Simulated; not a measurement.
# RhK5, PBE: a self-consistent calculation at fixed positions

Program: an electronic-structure code (development build), plane waves with its own PAW datasets. The cell is a known structure type with other elements put in, then strained and with its atoms displaced. It was generated, and needn't be a real material.

## Input

Lengths are in Å, energies in eV and positions fractional. Keys for the starting density, mixing and convergence are left out.

```yaml
crystal:
  lattice:
    - [3.266124, 5.621173, 0.00519]
    - [-3.262455, 5.619055, 0.011924]
    - [-0.005681, 0.008336, 5.463565]
  atoms:
    - { symbol: Rh, position: [0.980187, 0.008697, 0.02882] }
    - { symbol: K, position: [0.328703, 0.336792, 0.97922] }
    - { symbol: K, position: [0.63249, 0.707113, 0.991759] }
    - { symbol: K, position: [0.4668, 0.506581, 0.472856] }
    - { symbol: K, position: [0.492002, 0.00447, 0.485084] }
    - { symbol: K, position: [0.938839, 0.510442, 0.462652] }
kpoints:
  mp_grid: { grid: [3, 3, 4], shift: [0.0, 0.5, 0.5] }
magnetization:
  spin_polarized: false
scf:
  occupations: { method: fermi_dirac }
  lower_state_search: "off"
hamiltonian:
  pseudopotentials: { kind: paw }
  xc: pbe
basis:
  ecutwfc: 420
```

## Result

- Free energy: -14085.2485 eV per cell, -2347.5414 eV per atom (its zero depends on the PAW datasets)
- Energy extrapolated to zero smearing: -14085.1902 eV per cell
- Valence electrons: 62
- k-points at the start of the run: 18
- Spin: not polarised

Electrons near each atom are the smooth valence density's integral over a sphere (radii in Å: Rh 1.40, K 1.40). The spheres may overlap, only waves up to 11 Å⁻¹ are summed, and the values aren't ionic charges.

| Atom | Electrons |
|---|---|
| Rh 1 | 15.83 |
| K 2 | 7.90 |
| K 3 | 7.91 |
| K 4 | 7.91 |
| K 5 | 7.92 |
| K 6 | 7.91 |

Long-wave Fourier components of the smooth valence density, as its integral over the cell times exp(-iG·r), in electrons:

| h k l | d, Å | Re | Im |
|---|---|---|---|
| 1 0 0 | 5.647 | -0.92 | 1.70 |
| 0 1 0 | 5.644 | 2.17 | 0.52 |
| 1 1 0 | 5.620 | 0.56 | -0.03 |
| 0 0 1 | 5.463 | 7.78 | -4.95 |
| 0 1 1 | 3.932 | 14.1 | -1.42 |
| 1 0 -1 | 3.927 | 11.0 | 2.73 |
| 1 0 1 | 3.926 | 13.1 | -2.52 |
| 1 1 1 | 3.924 | 11.6 | -0.04 |
| 0 1 -1 | 3.919 | 13.4 | 0.48 |
| 1 1 -1 | 3.912 | 12.6 | 3.93 |
| 1 -1 0 | 3.264 | 16.5 | 3.32 |
| 2 1 0 | 3.251 | 18.1 | -1.65 |
| 1 2 0 | 3.249 | 16.4 | -0.73 |
| 2 0 0 | 2.824 | 19.0 | 7.38 |

This state isn't known to be the ground state.
